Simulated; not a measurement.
# Ag2Cd4Ga2S8, PBE: a self-consistent calculation at fixed positions

Program: an electronic-structure code (development build), plane waves with its own PAW datasets. The cell is strained, with displaced atoms. It was generated, and needn't be a real material.

## Input

Lengths are in Å, energies in eV and positions fractional. Keys for the starting density, mixing and convergence are left out.

```yaml
crystal:
  lattice:
    - [8.350375, 0.191261, -0.018577]
    - [0.163061, 7.328264, -0.152557]
    - [-0.015067, -0.145126, 6.632289]
  atoms:
    - { symbol: Ag, position: [0.994187, 0.331362, 0.495084] }
    - { symbol: Ag, position: [0.524959, 0.659221, 0.97455] }
    - { symbol: Cd, position: [0.261712, 0.834351, 0.490073] }
    - { symbol: Cd, position: [0.246905, 0.171287, 0.027751] }
    - { symbol: Cd, position: [0.749489, 0.835371, 0.517783] }
    - { symbol: Cd, position: [0.782665, 0.152717, 0.041655] }
    - { symbol: Ga, position: [0.525726, 0.321952, 0.50171] }
    - { symbol: Ga, position: [0.991277, 0.67474, 0.008812] }
    - { symbol: S, position: [0.27574, 0.182082, 0.389575] }
    - { symbol: S, position: [0.261958, 0.830188, 0.904941] }
    - { symbol: S, position: [0.730106, 0.167214, 0.392221] }
    - { symbol: S, position: [0.777126, 0.819387, 0.865735] }
    - { symbol: S, position: [0.999356, 0.660453, 0.361364] }
    - { symbol: S, position: [0.493239, 0.300675, 0.871565] }
    - { symbol: S, position: [0.512114, 0.63896, 0.396806] }
    - { symbol: S, position: [0.995001, 0.348084, 0.875712] }
kpoints:
  mp_grid: { grid: [2, 3, 3], shift: [0.5, 0.5, 0.5] }
magnetization:
  spin_polarized: false
scf:
  occupations: { method: fermi_dirac }
  lower_state_search: "off"
hamiltonian:
  pseudopotentials: { kind: paw }
  xc: pbe
basis:
  ecutwfc: 420
```

## Result

- Free energy: -62988.9601 eV per cell, -3936.8100 eV per atom (its zero depends on the PAW datasets)
- Energy extrapolated to zero smearing: -62988.9600 eV per cell
- Valence electrons: 192
- k-points at the start of the run: 9
- Spin: not polarised

Electrons near each atom are the smooth valence density's integral over a sphere (radii in Å: Ag 1.40, Cd 1.40, Ga 1.40, S 1.32). The spheres may overlap, only waves up to 11 Å⁻¹ are summed, and the values aren't ionic charges.

| Atom | Electrons |
|---|---|
| Ag 1 | 18.00 |
| Ag 2 | 17.95 |
| Cd 3 | 18.60 |
| Cd 4 | 18.76 |
| Cd 5 | 18.79 |
| Cd 6 | 18.71 |
| Ga 7 | 12.12 |
| Ga 8 | 11.95 |
| S 9 | 5.33 |
| S 10 | 5.22 |
| S 11 | 5.53 |
| S 12 | 5.44 |
| S 13 | 5.29 |
| S 14 | 5.25 |
| S 15 | 5.27 |
| S 16 | 5.28 |

Long-wave Fourier components of the smooth valence density, as the integral over the cell of the density times exp(-iG·r), in electrons:

| h k l | d, Å | Re | Im |
|---|---|---|---|
| 1 0 0 | 8.344 | 1.99 | 5.94 |
| 0 1 0 | 7.318 | 7.88 | -1.02 |
| 0 0 1 | 6.628 | -1.36 | -4.63 |
| 1 1 0 | 5.629 | -1.78 | -11.4 |
| 1 -1 0 | 5.383 | 3.34 | 8.54 |
| 1 0 -1 | 5.198 | -0.68 | 3.23 |
| 1 0 1 | 5.182 | -5.78 | -5.39 |
| 0 1 -1 | 5.020 | 8.62 | -4.99 |
| 0 1 1 | 4.812 | -8.19 | -12.0 |
| 1 1 -1 | 4.366 | 1.07 | 1.68 |
| 1 -1 1 | 4.240 | 10.9 | 6.25 |
| 1 1 1 | 4.218 | 4.11 | -3.79 |
| 2 0 0 | 4.172 | -12.0 | 4.45 |
| 1 -1 -1 | 4.120 | 15.1 | -4.18 |

This state isn't known to be the ground state.
